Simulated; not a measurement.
# H7Ru2Mg4, PBE: a self-consistent calculation at fixed positions

Program: an electronic-structure code (development build), plane waves with its own PAW datasets. The cell is a crystal's, with a point defect. It was generated, and needn't be a real material.

## Input

Lengths are in Å, energies in eV and positions fractional. Keys for the starting density, mixing and convergence are left out.

```yaml
crystal:
  lattice:
    - [3.495062, 4.31005, 0.027988]
    - [3.503466, -4.31705, -0.025118]
    - [-0.001976, -0.030455, -4.834441]
  atoms:
    - { symbol: H, position: [0.267661, 0.712886, 0.51894] }
    - { symbol: H, position: [0.721611, 0.262845, 0.024273] }
    - { symbol: H, position: [0.276958, 0.71826, 0.975065] }
    - { symbol: Ru, position: [0.142324, 0.861311, 0.745824] }
    - { symbol: Ru, position: [0.853451, 0.131098, 0.25368] }
    - { symbol: H, position: [0.876037, 0.661682, 0.757887] }
    - { symbol: H, position: [0.117729, 0.348923, 0.247439] }
    - { symbol: H, position: [0.660582, 0.877135, 0.271704] }
    - { symbol: H, position: [0.349005, 0.121452, 0.749145] }
    - { symbol: Mg, position: [0.662758, 0.941154, 0.752271] }
    - { symbol: Mg, position: [0.336776, 0.064317, 0.256688] }
    - { symbol: Mg, position: [0.925773, 0.656293, 0.247868] }
    - { symbol: Mg, position: [0.060619, 0.357862, 0.7472] }
kpoints:
  mp_grid: { grid: [4, 4, 4], shift: [0.5, 0.0, 0.0] }
magnetization:
  spin_polarized: false
scf:
  occupations: { method: fermi_dirac }
  lower_state_search: "off"
hamiltonian:
  pseudopotentials: { kind: paw }
  xc: pbe
basis:
  ecutwfc: 420
```

## Result

- Free energy: -19566.7357 eV per cell, -1505.1335 eV per atom (its zero depends on the PAW datasets)
- Energy extrapolated to zero smearing: -19566.7027 eV per cell
- Valence electrons: 79
- k-points at the start of the run: 32
- Spin: not polarised

Electrons near each atom are the smooth valence density's integral over a sphere (radii in Å: H 0.66, Ru 1.40, Mg 1.40). The spheres may overlap, only waves up to 11 Å⁻¹ are summed, and the values aren't ionic charges.

| Atom | Electrons |
|---|---|
| H 1 | 0.71 |
| H 2 | 0.74 |
| H 3 | 0.71 |
| Ru 4 | 15.71 |
| Ru 5 | 15.59 |
| H 6 | 0.71 |
| H 7 | 0.70 |
| H 8 | 0.75 |
| H 9 | 0.71 |
| Mg 10 | 9.06 |
| Mg 11 | 9.03 |
| Mg 12 | 9.03 |
| Mg 13 | 9.00 |

Long-wave Fourier components of the smooth valence density, as its integral over the cell times exp(-iG·r), in electrons:

| h k l | d, Å | Re | Im |
|---|---|---|---|
| 0 1 0 | 5.440 | 23.9 | 1.46 |
| 1 0 0 | 5.430 | 23.6 | 0.10 |
| 0 0 1 | 4.834 | -0.15 | 0.05 |
| 1 -1 0 | 4.313 | -12.5 | 0.08 |
| 0 1 1 | 3.627 | -11.5 | -1.34 |
| 1 0 -1 | 3.626 | -11.9 | 0.79 |
| 0 1 -1 | 3.601 | 10.1 | 0.37 |
| 1 0 1 | 3.595 | 11.1 | 1.58 |
| 1 1 0 | 3.499 | -4.02 | 1.31 |
| 1 -1 -1 | 3.239 | 5.06 | 1.80 |
| 1 -1 1 | 3.199 | -6.32 | -1.84 |
| 1 1 -1 | 2.836 | 0.81 | 0.10 |
| 1 1 1 | 2.833 | 0.12 | 0.56 |
| 0 2 0 | 2.720 | 1.30 | -0.46 |

This state isn't known to be the ground state.
